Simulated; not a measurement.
# Br8PdTe2Rb2, a composed functional: a self-consistent calculation at fixed positions

Program: an electronic-structure code (development build), plane waves with its own PAW datasets. The cell is a known structure type with other elements put in, at an estimated volume. It was generated, and needn't be a real material.

## Input

Lengths are in Å, energies in eV and positions fractional. Keys for the starting density, mixing and convergence are left out.

```yaml
crystal:
  lattice:
    - [5.937855, 3.555599, 0.0]
    - [5.937855, -3.555599, 0.0]
    - [3.426361, 0.0, -9.675738]
  atoms:
    - { symbol: Br, position: [0.9144, 0.9144, 0.695] }
    - { symbol: Br, position: [0.0856, 0.0856, 0.305] }
    - { symbol: Pd, position: [0.0, 0.0, 0.0] }
    - { symbol: Br, position: [0.3484, 0.3484, 0.4979] }
    - { symbol: Br, position: [0.6516, 0.6516, 0.5021] }
    - { symbol: Br, position: [0.8968, 0.373, 0.8663] }
    - { symbol: Br, position: [0.627, 0.1032, 0.1337] }
    - { symbol: Br, position: [0.1032, 0.627, 0.1337] }
    - { symbol: Br, position: [0.373, 0.8968, 0.8663] }
    - { symbol: Te, position: [0.1321, 0.1321, 0.6074] }
    - { symbol: Te, position: [0.8679, 0.8679, 0.3926] }
    - { symbol: Rb, position: [0.3973, 0.3973, 0.8335] }
    - { symbol: Rb, position: [0.6027, 0.6027, 0.1665] }
kpoints:
  mp_grid: { grid: [3, 3, 2], shift: [0.5, 0.5, 0.5] }
magnetization:
  spin_polarized: false
scf:
  occupations: { method: fermi_dirac }
  lower_state_search: "off"
hamiltonian:
  pseudopotentials: { kind: paw }
  xc: { exchange: r2scan, correlation: pbe }
basis:
  ecutwfc: 500
```

## Result

- Free energy: -49877.1224 eV per cell, -3836.7017 eV per atom (its zero depends on the PAW datasets)
- Energy extrapolated to zero smearing: -49877.0406 eV per cell
- Valence electrons: 124
- k-points at the start of the run: 6
- Spin: not polarised

Electrons near each atom are the smooth valence density's integral over a sphere (radii in Å: Br 1.40, Pd 1.40, Te 1.40, Rb 1.40). The spheres may overlap, only waves up to 11 Å⁻¹ are summed, and the values aren't ionic charges.

| Atom | Electrons |
|---|---|
| Br 1 | 6.18 |
| Br 2 | 6.18 |
| Pd 3 | 17.39 |
| Br 4 | 6.17 |
| Br 5 | 6.17 |
| Br 6 | 6.17 |
| Br 7 | 6.17 |
| Br 8 | 6.17 |
| Br 9 | 6.17 |
| Te 10 | 14.04 |
| Te 11 | 14.04 |
| Rb 12 | 7.46 |
| Rb 13 | 7.46 |

Long-wave Fourier components of the smooth valence density, as its integral over the cell times exp(-iG·r), in electrons:

| h k l | d, Å | Re | Im |
|---|---|---|---|
| 0 0 1 | 9.676 | 1.87 | 0.00 |
| 0 1 0 | 6.003 | 27.2 | 0.00 |
| 1 0 0 | 6.003 | 27.2 | 0.00 |
| 1 1 1 | 5.747 | 32.1 | 0.00 |
| 1 1 0 | 5.597 | 15.9 | 0.00 |
| 0 1 1 | 5.566 | 14.9 | 0.00 |
| 1 0 1 | 5.566 | 14.9 | 0.00 |
| 0 0 2 | 4.838 | 14.4 | 0.00 |
| 0 1 -1 | 4.735 | -13.7 | 0.00 |
| 1 0 -1 | 4.735 | -13.7 | 0.00 |
| 1 1 2 | 4.473 | -3.78 | 0.00 |
| 1 1 -1 | 4.267 | 6.45 | 0.00 |
| 0 1 2 | 4.147 | 4.32 | 0.00 |
| 1 0 2 | 4.147 | 4.32 | 0.00 |

This state isn't known to be the ground state.
